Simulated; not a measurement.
# Ge4Au4, PBE: a self-consistent calculation at fixed positions

Program: an electronic-structure code (development build), plane waves with its own PAW datasets. The cell is a known structure type with other elements put in, then strained and with its atoms displaced. It was generated, and needn't be a real material.

## Input

Lengths are in Å, energies in eV and positions fractional. Keys for the starting density, mixing and convergence are left out.

```yaml
crystal:
  lattice:
    - [5.98827, -0.008782, -0.113699]
    - [-0.005287, 3.669015, 0.004961]
    - [-0.123078, 0.008919, 6.705267]
  atoms:
    - { symbol: Ge, position: [0.179231, 0.260844, 0.566256] }
    - { symbol: Ge, position: [0.29883, 0.740869, 0.08593] }
    - { symbol: Ge, position: [0.687107, 0.263966, 0.924439] }
    - { symbol: Ge, position: [0.808659, 0.780908, 0.431001] }
    - { symbol: Au, position: [0.00888, 0.248006, 0.19855] }
    - { symbol: Au, position: [0.490044, 0.734461, 0.69012] }
    - { symbol: Au, position: [0.499057, 0.234513, 0.300752] }
    - { symbol: Au, position: [0.995702, 0.772233, 0.802855] }
kpoints:
  mp_grid: { grid: [3, 5, 3], shift: [0.0, 0.0, 0.5] }
magnetization:
  spin_polarized: false
scf:
  occupations: { method: fermi_dirac }
  lower_state_search: "off"
hamiltonian:
  pseudopotentials: { kind: paw }
  xc: pbe
basis:
  ecutwfc: 420
```

## Result

- Free energy: -69776.3470 eV per cell, -8722.0434 eV per atom (its zero depends on the PAW datasets)
- Energy extrapolated to zero smearing: -69776.3107 eV per cell
- Valence electrons: 132
- k-points at the start of the run: 23
- Spin: not polarised

Electrons near each atom are the smooth valence density's integral over a sphere (radii in Å: Ge 1.40, Au 1.40). The spheres may overlap, only waves up to 11 Å⁻¹ are summed, and the values aren't ionic charges.

| Atom | Electrons |
|---|---|
| Ge 1 | 12.97 |
| Ge 2 | 13.02 |
| Ge 3 | 12.91 |
| Ge 4 | 12.95 |
| Au 5 | 17.99 |
| Au 6 | 17.93 |
| Au 7 | 17.98 |
| Au 8 | 17.94 |

Long-wave Fourier components of the smooth valence density, as its integral over the cell times exp(-iG·r), in electrons:

| h k l | d, Å | Re | Im |
|---|---|---|---|
| 0 0 1 | 6.702 | -1.59 | -1.30 |
| 1 0 0 | 5.985 | 1.28 | -1.62 |
| 1 0 -1 | 4.549 | 6.96 | -0.29 |
| 1 0 1 | 4.383 | 2.50 | 0.34 |
| 0 1 0 | 3.669 | 1.84 | -0.27 |
| 0 0 2 | 3.351 | -15.7 | -1.42 |
| 0 1 1 | 3.222 | -30.4 | -2.67 |
| 0 1 -1 | 3.215 | 26.9 | 1.31 |
| 1 -1 0 | 3.132 | 2.52 | 2.24 |
| 1 1 0 | 3.124 | 2.95 | 2.20 |
| 2 0 0 | 2.993 | 18.8 | -1.38 |
| 1 0 -2 | 2.971 | 30.3 | 1.33 |
| 1 0 2 | 2.878 | -28.0 | 1.92 |
| 1 -1 -1 | 2.861 | -30.9 | -6.91 |

This state isn't known to be the ground state.
